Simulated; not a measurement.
# La6Sb2O6, a composed functional: a self-consistent calculation at fixed positions

Program: an electronic-structure code (development build), plane waves with its own PAW datasets. The cell matches entry 4102587 of the Crystallography Open Database, at 0.995 times its volume per atom.

## Input

Lengths are in Å, energies in eV and positions fractional. Keys for the starting density, mixing and convergence are left out.

```yaml
crystal:
  lattice:
    - [0.0, 4.097757, 0.0]
    - [6.915776, -2.048879, 0.0]
    - [-1.027155, 2.048879, -10.822971]
  atoms:
    - { symbol: La, position: [0.61891, 0.79292, 0.5551] }
    - { symbol: La, position: [0.38109, 0.20708, 0.4449] }
    - { symbol: La, position: [0.62741, 0.35633, 0.10151] }
    - { symbol: La, position: [0.37259, 0.64367, 0.89849] }
    - { symbol: La, position: [0.15413, 0.10214, 0.79388] }
    - { symbol: La, position: [0.84587, 0.89786, 0.20612] }
    - { symbol: Sb, position: [0.12196, 0.56169, 0.31777] }
    - { symbol: Sb, position: [0.87804, 0.43831, 0.68223] }
    - { symbol: O, position: [0.1891, 0.9672, 0.589] }
    - { symbol: O, position: [0.8109, 0.0328, 0.411] }
    - { symbol: O, position: [0.4367, 0.0751, 0.2017] }
    - { symbol: O, position: [0.5633, 0.9249, 0.7983] }
    - { symbol: O, position: [0.1614, 0.3105, 0.9877] }
    - { symbol: O, position: [0.8386, 0.6895, 0.0123] }
kpoints:
  mp_grid: { grid: [5, 3, 2], shift: [0.5, 0.0, 0.5] }
magnetization:
  spin_polarized: false
scf:
  occupations: { method: fermi_dirac }
  lower_state_search: "off"
hamiltonian:
  pseudopotentials: { kind: paw }
  xc: { exchange: r2scan, correlation: pbesol }
basis:
  ecutwfc: 500
```

## Result

- Free energy: -54114.0249 eV per cell, -3865.2875 eV per atom (its zero depends on the PAW datasets)
- Energy extrapolated to zero smearing: -54114.0247 eV per cell
- Valence electrons: 132
- k-points at the start of the run: 15
- Spin: not polarised

Electrons near each atom are the smooth valence density's integral over a sphere (radii in Å: La 1.40, Sb 1.40, O 0.95). The spheres may overlap, only waves up to 11 Å⁻¹ are summed, and the values aren't ionic charges.

| Atom | Electrons |
|---|---|
| La 1 | 8.17 |
| La 2 | 8.17 |
| La 3 | 8.24 |
| La 4 | 8.24 |
| La 5 | 8.24 |
| La 6 | 8.24 |
| Sb 7 | 13.28 |
| Sb 8 | 13.28 |
| O 9 | 5.77 |
| O 10 | 5.77 |
| O 11 | 5.73 |
| O 12 | 5.73 |
| O 13 | 5.72 |
| O 14 | 5.72 |

Long-wave Fourier components of the smooth valence density, as its integral over the cell times exp(-iG·r), in electrons:

| h k l | d, Å | Re | Im |
|---|---|---|---|
| 0 0 1 | 10.823 | -3.97 | 0.00 |
| 0 1 -1 | 6.075 | -9.58 | 0.00 |
| 0 1 1 | 5.575 | -9.08 | 0.00 |
| 0 0 2 | 5.412 | -6.93 | 0.00 |
| 0 1 -2 | 4.464 | 1.96 | 0.00 |
| 0 1 2 | 4.072 | -4.93 | 0.00 |
| 1 0 0 | 3.883 | 5.63 | 0.00 |
| 1 -1 1 | 3.883 | 5.63 | 0.00 |
| 1 0 1 | 3.846 | -4.37 | 0.00 |
| 1 -1 0 | 3.846 | -4.37 | 0.00 |
| 0 0 3 | 3.608 | 6.08 | 0.00 |
| 1 0 -1 | 3.489 | -2.95 | 0.00 |
| 1 -1 2 | 3.489 | -2.95 | 0.00 |
| 0 2 0 | 3.442 | 14.0 | 0.00 |

This state isn't known to be the ground state.
